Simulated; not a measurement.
# NBC3H10, BLYP: a self-consistent calculation at fixed positions

Program: an electronic-structure code (development build), plane waves with its own PAW datasets. The system is an isolated atom, molecule or cluster in a periodic box.

## Input

Lengths are in Å, energies in eV and positions fractional. Keys for the starting density, mixing and convergence are left out.

```yaml
crystal:
  lattice:
    - [12.963096, 0.0, 0.0]
    - [0.0, 14.862352, 0.0]
    - [0.0, 0.0, 16.407976]
  atoms:
    - { symbol: "N", position: [0.455089679, 0.473316706, 0.51648725] }
    - { symbol: B, position: [0.456566274, 0.570552562, 0.550125418] }
    - { symbol: C, position: [0.511601124, 0.580714008, 0.632292111] }
    - { symbol: C, position: [0.473790344, 0.478093729, 0.420749745] }
    - { symbol: C, position: [0.464982019, 0.387840737, 0.386030569] }
    - { symbol: H, position: [0.510588313, 0.436195006, 0.540355181] }
    - { symbol: H, position: [0.431257722, 0.633894115, 0.50126257] }
    - { symbol: H, position: [0.593933324, 0.589868774, 0.628428704] }
    - { symbol: H, position: [0.473828764, 0.645824482, 0.666707361] }
    - { symbol: H, position: [0.479507724, 0.522932274, 0.679187661] }
    - { symbol: H, position: [0.561661435, 0.507768074, 0.412615856] }
    - { symbol: H, position: [0.424198151, 0.524023903, 0.395278077] }
    - { symbol: H, position: [0.536599769, 0.356566337, 0.390656247] }
    - { symbol: H, position: [0.453767266, 0.388634686, 0.320812339] }
    - { symbol: H, position: [0.406066676, 0.354175518, 0.406514854] }
kpoints:
  mp_grid: { grid: [1, 1, 1], shift: [0.0, 0.0, 0.0] }
magnetization:
  spin_polarized: false
scf:
  occupations: { method: fermi_dirac }
  lower_state_search: "off"
hamiltonian:
  pseudopotentials: { kind: paw }
  xc: blyp
basis:
  ecutwfc: 420
```

## Result

- Free energy: -1457.3657 eV per cell, -97.1577 eV per atom (its zero depends on the PAW datasets)
- Energy extrapolated to zero smearing: -1457.3657 eV per cell
- Valence electrons: 30
- k-points at the start of the run: 1
- Spin: not polarised

Electrons near each atom are the smooth valence density's integral over a sphere (radii in Å: N 1.02, B 1.15, C 1.06, H 0.66). The spheres may overlap, only waves up to 11 Å⁻¹ are summed, and the values aren't ionic charges.

| Atom | Electrons |
|---|---|
| N 1 | 5.27 |
| B 2 | 3.47 |
| C 3 | 4.38 |
| C 4 | 4.54 |
| C 5 | 4.93 |
| H 6 | 1.02 |
| H 7 | 0.74 |
| H 8 | 0.87 |
| H 9 | 0.74 |
| H 10 | 0.73 |
| H 11 | 0.76 |
| H 12 | 0.97 |
| H 13 | 0.95 |
| H 14 | 0.90 |
| H 15 | 1.04 |

Long-wave Fourier components of the smooth valence density, as its integral over the cell times exp(-iG·r), in electrons:

| h k l | d, Å | Re | Im |
|---|---|---|---|
| 0 0 1 | 16.408 | -23.9 | -0.58 |
| 0 1 0 | 14.862 | -25.6 | -0.91 |
| 1 0 0 | 12.963 | -28.0 | -4.19 |
| 0 1 1 | 11.015 | 14.6 | 1.13 |
| 0 1 -1 | 11.015 | 26.6 | 0.68 |
| 1 0 1 | 10.172 | 21.0 | 4.13 |
| 1 0 -1 | 10.172 | 23.6 | 3.23 |
| 1 1 0 | 9.769 | 23.1 | 4.38 |
| 1 -1 0 | 9.769 | 24.8 | 2.66 |
| 1 1 1 | 8.394 | -12.1 | -3.61 |
| 1 1 -1 | 8.394 | -25.3 | -4.38 |
| 1 -1 1 | 8.394 | -24.4 | -2.93 |
| 1 -1 -1 | 8.394 | -15.2 | -1.60 |
| 0 0 2 | 8.204 | 10.3 | 1.85 |

This state isn't known to be the ground state.
